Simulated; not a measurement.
# C8Ca4, a composed functional: a self-consistent calculation at fixed positions

Program: an electronic-structure code (development build), plane waves with its own PAW datasets. The cell is strained, with displaced atoms. It was generated, and needn't be a real material.

## Input

Lengths are in Å, energies in eV and positions fractional. Keys for the starting density, mixing and convergence are left out.

```yaml
crystal:
  lattice:
    - [4.54252469, 6.05766401, 0.13126132]
    - [4.23002047, -5.85073421, 0.0620774]
    - [0.09456641, 0.21612956, -4.00801582]
  atoms:
    - { symbol: C, position: [0.31889565, 0.05842593, 0.8124481] }
    - { symbol: C, position: [0.68564501, 0.93428272, 0.21275826] }
    - { symbol: Ca, position: [0.51450987, 0.22267126, 0.28330559] }
    - { symbol: Ca, position: [0.47831009, 0.7562558, 0.69753185] }
    - { symbol: Ca, position: [0.98243032, 0.77224732, 0.23962997] }
    - { symbol: Ca, position: [0.00675267, 0.2362358, 0.80974749] }
    - { symbol: C, position: [0.18029147, 0.9484983, 0.69707863] }
    - { symbol: C, position: [0.82314318, 0.05173168, 0.28265621] }
    - { symbol: C, position: [0.74515508, 0.44778031, 0.68854931] }
    - { symbol: C, position: [0.24342813, 0.57372019, 0.32253516] }
    - { symbol: C, position: [0.75103084, 0.58564787, 0.82361607] }
    - { symbol: C, position: [0.24341479, 0.42922923, 0.16674448] }
kpoints:
  mp_grid: { grid: [3, 3, 5], shift: [0.5, 0.0, 0.5] }
magnetization:
  spin_polarized: false
scf:
  occupations: { method: fermi_dirac }
  lower_state_search: "off"
hamiltonian:
  pseudopotentials: { kind: paw }
  xc: { exchange: { pbe: 0.85, rpbe: 0.15 }, correlation: lyp }
basis:
  ecutwfc: 420
```

## Result

- Free energy: -9283.3591 eV per cell, -773.6133 eV per atom (its zero depends on the PAW datasets)
- Energy extrapolated to zero smearing: -9283.3591 eV per cell
- Valence electrons: 72
- k-points at the start of the run: 23
- Spin: not polarised

Electrons near each atom are the smooth valence density's integral over a sphere (radii in Å: C 1.06, Ca 1.40). The spheres may overlap, only waves up to 11 Å⁻¹ are summed, and the values aren't ionic charges.

| Atom | Electrons |
|---|---|
| C 1 | 4.37 |
| C 2 | 4.47 |
| Ca 3 | 8.37 |
| Ca 4 | 8.40 |
| Ca 5 | 8.41 |
| Ca 6 | 8.41 |
| C 7 | 4.37 |
| C 8 | 4.50 |
| C 9 | 4.62 |
| C 10 | 4.39 |
| C 11 | 4.64 |
| C 12 | 4.38 |

Long-wave Fourier components of the smooth valence density, as its integral over the cell times exp(-iG·r), in electrons:

| h k l | d, Å | Re | Im |
|---|---|---|---|
| 1 0 0 | 7.229 | 0.50 | 0.23 |
| 0 1 0 | 6.892 | 4.23 | 1.01 |
| 1 -1 0 | 5.942 | 0.67 | 0.24 |
| 1 1 0 | 4.383 | -0.23 | -0.11 |
| 0 0 1 | 4.010 | -0.03 | -0.74 |
| 2 -1 0 | 3.679 | 8.26 | 1.80 |
| 2 0 0 | 3.614 | 6.31 | 1.00 |
| 1 0 1 | 3.552 | 6.52 | -0.50 |
| 1 -2 0 | 3.544 | 0.15 | -2.27 |
| 0 1 -1 | 3.509 | -0.08 | -1.45 |
| 1 0 -1 | 3.463 | 2.60 | 0.62 |
| 0 2 0 | 3.446 | -9.41 | -1.60 |
| 0 1 1 | 3.425 | -0.10 | -4.61 |
| 1 -1 1 | 3.401 | -0.69 | 1.47 |

This state isn't known to be the ground state.
